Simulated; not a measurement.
# C2Cl2O4Pb2, r2SCAN: a self-consistent calculation at fixed positions

Program: an electronic-structure code (development build), plane waves with its own PAW datasets. The cell is disordered. It was generated, and needn't be a real material.

## Input

Lengths are in Å, energies in eV and positions fractional. Keys for the starting density, mixing and convergence are left out.

```yaml
crystal:
  lattice:
    - [5.580634, -0.369056, 0.206563]
    - [0.327546, 6.038048, 0.343855]
    - [-0.903748, -0.221538, 4.869334]
  atoms:
    - { symbol: C, position: [0.689006, 0.985835, 0.156767] }
    - { symbol: C, position: [0.31874, 0.441375, 0.497694] }
    - { symbol: Cl, position: [0.11982, 0.026927, 0.247889] }
    - { symbol: Cl, position: [0.809484, 0.893711, 0.641069] }
    - { symbol: O, position: [0.837113, 0.65399, 0.263399] }
    - { symbol: O, position: [0.639374, 0.353506, 0.183254] }
    - { symbol: O, position: [0.275724, 0.443382, 0.053535] }
    - { symbol: O, position: [0.502094, 0.135388, 0.463114] }
    - { symbol: Pb, position: [0.322786, 0.828026, 0.783806] }
    - { symbol: Pb, position: [0.849528, 0.402856, 0.7223] }
kpoints:
  mp_grid: { grid: [3, 3, 4], shift: [0.5, 0.0, 0.0] }
magnetization:
  spin_polarized: false
scf:
  occupations: { method: fermi_dirac }
  lower_state_search: "off"
hamiltonian:
  pseudopotentials: { kind: paw }
  xc: r2scan
basis:
  ecutwfc: 500
```

## Result

- Free energy: -28762.0731 eV per cell, -2876.2073 eV per atom (its zero depends on the PAW datasets)
- Energy extrapolated to zero smearing: -28761.9585 eV per cell
- Valence electrons: 74
- k-points at the start of the run: 19
- Spin: not polarised

Electrons near each atom are the smooth valence density's integral over a sphere (radii in Å: C 1.06, Cl 1.28, O 0.95, Pb 1.40). The spheres may overlap, only waves up to 11 Å⁻¹ are summed, and the values aren't ionic charges.

| Atom | Electrons |
|---|---|
| C 1 | 2.93 |
| C 2 | 2.93 |
| Cl 3 | 6.10 |
| Cl 4 | 6.21 |
| O 5 | 5.29 |
| O 6 | 5.24 |
| O 7 | 5.30 |
| O 8 | 5.37 |
| Pb 9 | 11.77 |
| Pb 10 | 11.70 |

Long-wave Fourier components of the smooth valence density, as its integral over the cell times exp(-iG·r), in electrons:

| h k l | d, Å | Re | Im |
|---|---|---|---|
| 0 1 0 | 6.056 | -1.61 | -0.67 |
| 1 0 0 | 5.539 | -1.77 | 3.99 |
| 0 0 1 | 4.907 | -2.65 | 3.56 |
| 1 -1 0 | 4.107 | -9.15 | -7.99 |
| 1 1 0 | 4.068 | 1.45 | -2.38 |
| 1 0 -1 | 3.964 | -2.02 | -7.35 |
| 0 1 -1 | 3.813 | 1.74 | 2.53 |
| 0 1 1 | 3.812 | -11.0 | 1.34 |
| 1 0 1 | 3.438 | 2.89 | -3.47 |
| 1 -1 -1 | 3.327 | 6.84 | 21.1 |
| 1 1 -1 | 3.307 | -6.93 | -6.07 |
| 0 2 0 | 3.028 | 6.14 | 15.9 |
| 1 -1 1 | 2.997 | -5.97 | -10.8 |
| 1 1 1 | 2.982 | 16.3 | 1.21 |

This state isn't known to be the ground state.
